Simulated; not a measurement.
# Te3Sn5Ti2Sb2, a composed functional: a self-consistent calculation at fixed positions

Program: an electronic-structure code (development build), plane waves with its own PAW datasets. The cell is a stack of two films. It was generated, and needn't be a real material.

## Input

Lengths are in Å, energies in eV and positions fractional. Keys for the starting density, mixing and convergence are left out.

```yaml
crystal:
  lattice:
    - [4.575389, -0.001031, -0.01217]
    - [2.288587, -3.970399, -0.014847]
    - [-0.051324, 0.04267, 19.430559]
  atoms:
    - { symbol: Te, position: [0.049688, 0.995154, 0.045864] }
    - { symbol: Te, position: [0.358706, 0.28902, 0.217704] }
    - { symbol: Te, position: [0.700885, 0.685551, 0.408582] }
    - { symbol: Sn, position: [0.756048, 0.628739, 0.129345] }
    - { symbol: Sn, position: [0.051878, 0.974884, 0.319863] }
    - { symbol: Sn, position: [0.407063, 0.305092, 0.503828] }
    - { symbol: Sn, position: [0.017832, 0.784523, 0.607992] }
    - { symbol: Sn, position: [0.348898, 0.118629, 0.832279] }
    - { symbol: Ti, position: [0.698291, 0.392899, 0.722793] }
    - { symbol: Ti, position: [0.043873, 0.731017, 0.91092] }
    - { symbol: Sb, position: [0.35469, 0.088222, 0.670446] }
    - { symbol: Sb, position: [0.675833, 0.426069, 0.871683] }
kpoints:
  mp_grid: { grid: [5, 5, 1], shift: [0.0, 0.0, 0.0] }
magnetization:
  spin_polarized: false
scf:
  occupations: { method: fermi_dirac, width: 0.1223 }
  lower_state_search: "off"
hamiltonian:
  pseudopotentials: { kind: paw }
  xc: { exchange: { rpw86: 0.71, b88: 0.29 }, correlation: lda }
basis:
  ecutwfc: 420
```

## Result

- Free energy: -70101.0637 eV per cell, -5841.7553 eV per atom (its zero depends on the PAW datasets)
- Energy extrapolated to zero smearing: -70100.8386 eV per cell
- Valence electrons: 172
- k-points at the start of the run: 13
- Spin: not polarised

Electrons near each atom are the smooth valence density's integral over a sphere (radii in Å: Te 1.40, Sn 1.40, Ti 1.40, Sb 1.40). The spheres may overlap, only waves up to 11 Å⁻¹ are summed, and the values aren't ionic charges.

| Atom | Electrons |
|---|---|
| Te 1 | 14.18 |
| Te 2 | 14.16 |
| Te 3 | 14.15 |
| Sn 4 | 12.13 |
| Sn 5 | 12.07 |
| Sn 6 | 12.15 |
| Sn 7 | 12.33 |
| Sn 8 | 12.51 |
| Ti 9 | 10.79 |
| Ti 10 | 10.89 |
| Sb 11 | 13.36 |
| Sb 12 | 13.53 |

Long-wave Fourier components of the smooth valence density, as its integral over the cell times exp(-iG·r), in electrons:

| h k l | d, Å | Re | Im |
|---|---|---|---|
| 0 0 1 | 19.430 | 2.16 | 11.5 |
| 0 0 2 | 9.715 | -8.88 | 3.00 |
| 0 0 3 | 6.477 | -5.86 | 2.75 |
| 0 0 4 | 4.858 | -27.2 | 5.66 |
| 0 1 0 | 3.970 | 4.89 | -5.29 |
| 1 1 0 | 3.965 | -3.74 | 0.95 |
| 1 0 0 | 3.963 | -0.18 | -2.45 |
| 0 1 -1 | 3.893 | -10.8 | 0.08 |
| 1 1 -1 | 3.890 | 11.6 | -14.8 |
| 0 1 1 | 3.886 | 10.7 | -0.97 |
| 0 0 5 | 3.886 | -14.6 | -25.0 |
| 1 0 -1 | 3.885 | 11.2 | 12.7 |
| 1 0 1 | 3.882 | 15.2 | -6.01 |
| 1 1 1 | 3.880 | 14.5 | -7.34 |

This state isn't known to be the ground state.
